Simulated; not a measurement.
# Rb, PBE: a self-consistent calculation at fixed positions

Program: an electronic-structure code (development build), plane waves with its own PAW datasets. The cell is a known structure type with other elements put in, then strained and with its atoms displaced. It was generated, and needn't be a real material.

## Input

Lengths are in Å, energies in eV and positions fractional. Keys for the starting density, mixing and convergence are left out.

```yaml
crystal:
  lattice:
    - [-2.594675, 2.545759, 2.737504]
    - [2.536851, -2.635957, 2.769878]
    - [2.828596, 2.869878, -2.827702]
  atoms:
    - { symbol: Rb, position: [0.023269, 0.025501, 0.012229] }
kpoints:
  mp_grid: { grid: [5, 5, 5], shift: [0.0, 0.5, 0.0] }
magnetization:
  spin_polarized: false
scf:
  occupations: { method: fermi_dirac }
  lower_state_search: "off"
hamiltonian:
  pseudopotentials: { kind: paw }
  xc: pbe
basis:
  ecutwfc: 420
```

## Result

- Free energy: -3267.3434 eV per cell, -3267.3434 eV per atom (its zero depends on the PAW datasets)
- Energy extrapolated to zero smearing: -3267.3285 eV per cell
- Valence electrons: 9
- k-points at the start of the run: 63
- Spin: not polarised

Electrons near each atom are the smooth valence density's integral over a sphere (radii in Å: Rb 1.40). The spheres may overlap, only waves up to 11 Å⁻¹ are summed, and the values aren't ionic charges.

| Atom | Electrons |
|---|---|
| Rb 1 | 7.43 |

Long-wave Fourier components of the smooth valence density, as its integral over the cell times exp(-iG·r), in electrons:

| h k l | d, Å | Re | Im |
|---|---|---|---|
| 0 0 1 | 3.975 | 5.47 | -0.42 |
| 0 1 -1 | 3.917 | 5.40 | -0.45 |
| 1 0 -1 | 3.873 | 5.37 | -0.37 |
| 0 1 0 | 3.800 | 5.23 | -0.84 |
| 1 0 0 | 3.795 | 5.23 | -0.77 |
| 1 -1 0 | 3.646 | 5.11 | 0.07 |
| 1 1 -1 | 2.752 | 3.61 | -0.84 |
| 1 -1 1 | 2.699 | 3.60 | -0.23 |
| 1 -1 -1 | 2.675 | 3.54 | 0.32 |
| 0 1 -2 | 2.308 | 2.69 | -0.02 |
| 1 1 -2 | 2.304 | 2.65 | -0.41 |
| 1 0 -2 | 2.292 | 2.65 | 0.02 |
| 1 0 1 | 2.243 | 2.46 | -0.56 |
| 0 1 1 | 2.237 | 2.44 | -0.59 |

This state isn't known to be the ground state.
